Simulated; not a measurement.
# KTbP2, PBEsol: a self-consistent calculation at fixed positions

Program: an electronic-structure code (development build), plane waves with its own PAW datasets. The cell is a known structure type with other elements put in, then strained and with its atoms displaced. It was generated, and needn't be a real material.

## Input

Lengths are in Å, energies in eV and positions fractional. Keys for the starting density, mixing and convergence are left out.

```yaml
crystal:
  lattice:
    - [1.995332, 3.442993, 0.036966]
    - [-2.062776, 3.481932, -0.010633]
    - [-1.952696, 1.2016, 7.323046]
  atoms:
    - { symbol: K, position: [0.480084, 0.042095, 0.476835] }
    - { symbol: Tb, position: [0.972088, 0.020899, 0.003864] }
    - { symbol: P, position: [0.276612, 0.50223, 0.777015] }
    - { symbol: P, position: [0.706737, 0.579249, 0.192388] }
kpoints:
  mp_grid: { grid: [5, 5, 3], shift: [0.0, 0.0, 0.5] }
magnetization:
  spin_polarized: false
scf:
  occupations: { method: fermi_dirac }
  lower_state_search: "off"
hamiltonian:
  pseudopotentials: { kind: paw }
  xc: pbesol
basis:
  ecutwfc: 420
```

## Result

- Free energy: -12830.3915 eV per cell, -3207.5979 eV per atom (its zero depends on the PAW datasets)
- Energy extrapolated to zero smearing: -12830.0361 eV per cell
- Valence electrons: 38
- k-points at the start of the run: 38
- Spin: not polarised

Electrons near each atom are the smooth valence density's integral over a sphere (radii in Å: K 1.40, Tb 1.40, P 1.39). The spheres may overlap, only waves up to 11 Å⁻¹ are summed, and the values aren't ionic charges.

| Atom | Electrons |
|---|---|
| K 1 | 7.89 |
| Tb 2 | 16.95 |
| P 3 | 4.24 |
| P 4 | 4.43 |

Long-wave Fourier components of the smooth valence density, as its integral over the cell times exp(-iG·r), in electrons:

| h k l | d, Å | Re | Im |
|---|---|---|---|
| 0 0 1 | 7.341 | 11.6 | -1.35 |
| 0 0 2 | 3.670 | 14.6 | 0.16 |
| 0 1 1 | 3.477 | 6.90 | -1.25 |
| 1 0 0 | 3.441 | 5.88 | 1.52 |
| 1 1 0 | 3.416 | 6.97 | 1.35 |
| 0 1 0 | 3.378 | 13.7 | -1.99 |
| 1 1 1 | 3.310 | 13.7 | 0.75 |
| 1 0 -1 | 3.287 | 13.3 | 2.55 |
| 1 0 1 | 2.969 | 19.2 | 3.53 |
| 0 1 2 | 2.950 | 19.5 | -2.11 |
| 1 1 -1 | 2.920 | 19.1 | -1.57 |
| 0 1 -1 | 2.777 | 5.16 | 1.19 |
| 1 1 2 | 2.732 | 4.80 | -0.69 |
| 1 0 -2 | 2.694 | 5.01 | 3.22 |

This state isn't known to be the ground state.
